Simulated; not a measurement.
# GeSiSrPd2, PBE: a self-consistent calculation at fixed positions

Program: an electronic-structure code (development build), plane waves with its own PAW datasets. The cell is a crystal's, with a point defect. It was generated, and needn't be a real material.

## Input

Lengths are in Å, energies in eV and positions fractional. Keys for the starting density, mixing and convergence are left out.

```yaml
crystal:
  lattice:
    - [0.027126, 4.236637, 0.094011]
    - [4.371106, 0.027126, 0.014022]
    - [2.18305, 2.024173, -4.949058]
  atoms:
    - { symbol: Ge, position: [0.363648, 0.374874, 0.292114] }
    - { symbol: Si, position: [0.60996, 0.616865, 0.760133] }
    - { symbol: Sr, position: [0.985002, 0.973911, 0.00901] }
    - { symbol: Pd, position: [0.735385, 0.265412, 0.485328] }
    - { symbol: Pd, position: [0.265642, 0.796198, 0.498541] }
kpoints:
  mp_grid: { grid: [5, 5, 4], shift: [0.0, 0.0, 0.0] }
magnetization:
  spin_polarized: false
scf:
  occupations: { method: fermi_dirac }
  lower_state_search: "off"
hamiltonian:
  pseudopotentials: { kind: paw }
  xc: pbe
basis:
  ecutwfc: 420
```

## Result

- Free energy: -22423.3032 eV per cell, -4484.6606 eV per atom (its zero depends on the PAW datasets)
- Energy extrapolated to zero smearing: -22423.2609 eV per cell
- Valence electrons: 64
- k-points at the start of the run: 51
- Spin: not polarised

Electrons near each atom are the smooth valence density's integral over a sphere (radii in Å: Ge 1.40, Si 1.40, Sr 1.40, Pd 1.40). The spheres may overlap, only waves up to 11 Å⁻¹ are summed, and the values aren't ionic charges.

| Atom | Electrons |
|---|---|
| Ge 1 | 13.59 |
| Si 2 | 3.41 |
| Sr 3 | 8.11 |
| Pd 4 | 17.63 |
| Pd 5 | 17.58 |

Long-wave Fourier components of the smooth valence density, as its integral over the cell times exp(-iG·r), in electrons:

| h k l | d, Å | Re | Im |
|---|---|---|---|
| 0 0 1 | 4.999 | -26.2 | -11.0 |
| 0 1 0 | 4.014 | -0.58 | -6.04 |
| 0 1 1 | 3.996 | -4.63 | 9.49 |
| 1 0 0 | 3.961 | -5.29 | -6.54 |
| 1 0 1 | 3.839 | 2.36 | 8.12 |
| 1 1 1 | 3.060 | -7.44 | 2.53 |
| 1 -1 0 | 3.022 | -7.62 | -4.05 |
| 1 0 -1 | 2.676 | 13.6 | -2.82 |
| 0 1 -1 | 2.658 | 10.9 | -2.79 |
| 1 1 0 | 2.652 | 23.3 | 5.25 |
| 0 1 2 | 2.643 | 16.7 | 1.63 |
| 1 -1 -1 | 2.618 | 21.4 | 10.6 |
| 1 1 2 | 2.569 | 19.2 | -8.62 |
| 1 0 2 | 2.565 | 8.80 | 1.98 |

This state isn't known to be the ground state.
